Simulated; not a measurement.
# Nb4O11K4, PBE: a self-consistent calculation at fixed positions

Program: an electronic-structure code (development build), plane waves with its own PAW datasets. The cell is a crystal's, with a point defect. It was generated, and needn't be a real material.

## Input

Lengths are in Å, energies in eV and positions fractional. Keys for the starting density, mixing and convergence are left out.

```yaml
crystal:
  lattice:
    - [3.98023739, 3.98023739, 0.0]
    - [-3.98023739, 3.98023739, 0.0]
    - [0.0, 0.0, 7.96047478]
  atoms:
    - { symbol: Nb, position: [0.0, 0.0, 0.0] }
    - { symbol: Nb, position: [0.0, 0.0, 0.5] }
    - { symbol: Nb, position: [0.5, 0.5, 0.017501481], spin: 1.0 }
    - { symbol: Nb, position: [0.5, 0.5, 0.482498519], spin: 1.0 }
    - { symbol: O, position: [0.25, 0.75, 0.0] }
    - { symbol: O, position: [0.25, 0.75, 0.5] }
    - { symbol: O, position: [0.75, 0.25, 0.0] }
    - { symbol: O, position: [0.75, 0.25, 0.5] }
    - { symbol: O, position: [0.25, 0.25, 0.0] }
    - { symbol: O, position: [0.25, 0.25, 0.5] }
    - { symbol: O, position: [0.75, 0.75, 0.0] }
    - { symbol: O, position: [0.75, 0.75, 0.5] }
    - { symbol: O, position: [0.0, 0.0, 0.25] }
    - { symbol: O, position: [0.0, 0.0, 0.75] }
    - { symbol: O, position: [0.5, 0.5, 0.25] }
    - { symbol: K, position: [0.5, 0.0, 0.25] }
    - { symbol: K, position: [0.5, 0.0, 0.75] }
    - { symbol: K, position: [0.0, 0.5, 0.25] }
    - { symbol: K, position: [0.0, 0.5, 0.75] }
kpoints:
  mp_grid: { grid: [3, 3, 3], shift: [0.5, 0.5, 0.0] }
magnetization:
  spin_polarized: true
scf:
  occupations: { method: gaussian, width: 0.0848 }
hamiltonian:
  pseudopotentials: { kind: paw }
  xc: pbe
basis:
  ecutwfc: 420
```

## Result

- Free energy: -30619.3823 eV per cell, -1611.5464 eV per atom (its zero depends on the PAW datasets)
- Energy extrapolated to zero smearing: -30619.3715 eV per cell
- Valence electrons: 154
- k-points at the start of the run: 6
- Spin: collinear
- Total spin moment of the cell: about 1.0 μB

Electrons near each atom are the smooth valence density's integral over a sphere (radii in Å: Nb 1.40, O 0.95, K 1.40). The spheres may overlap, only waves up to 11 Å⁻¹ are summed, and the values aren't ionic charges. The spin moments are the program's own, from other spheres that don't overlap.

| Atom | Electrons | Spin moment, μB |
|---|---|---|
| Nb 1 | 12.05 | 0.03 |
| Nb 2 | 12.05 | 0.03 |
| Nb 3 | 12.07 | 0.08 |
| Nb 4 | 12.07 | 0.08 |
| O 5 | 5.75 | 0.00 |
| O 6 | 5.75 | 0.00 |
| O 7 | 5.75 | 0.00 |
| O 8 | 5.75 | 0.00 |
| O 9 | 5.75 | 0.00 |
| O 10 | 5.75 | 0.00 |
| O 11 | 5.75 | 0.00 |
| O 12 | 5.75 | 0.00 |
| O 13 | 5.76 | 0.00 |
| O 14 | 5.77 | 0.02 |
| O 15 | 5.89 | 0.02 |
| K 16 | 7.95 | 0.00 |
| K 17 | 7.93 | 0.01 |
| K 18 | 7.95 | 0.00 |
| K 19 | 7.93 | 0.01 |

Long-wave Fourier components of the smooth valence density, as its integral over the cell times exp(-iG·r), in electrons:

| h k l | d, Å | Re | Im |
|---|---|---|---|
| 0 0 1 | 7.960 | 0.00 | -8.31 |
| 1 0 0 | 5.629 | 5.70 | 0.00 |
| 0 1 0 | 5.629 | 5.70 | 0.00 |
| 0 1 1 | 4.596 | 0.00 | 7.41 |
| 0 1 -1 | 4.596 | 0.00 | -7.41 |
| 1 0 1 | 4.596 | 0.00 | 7.41 |
| 1 0 -1 | 4.596 | 0.00 | -7.41 |
| 1 -1 0 | 3.980 | 24.4 | 0.00 |
| 0 0 2 | 3.980 | 34.4 | 0.00 |
| 1 1 0 | 3.980 | 24.4 | 0.00 |
| 1 -1 1 | 3.560 | 0.00 | -6.65 |
| 1 -1 -1 | 3.560 | 0.00 | 6.65 |
| 1 1 1 | 3.560 | 0.00 | -6.65 |
| 1 1 -1 | 3.560 | 0.00 | 6.65 |

This state isn't known to be the ground state.
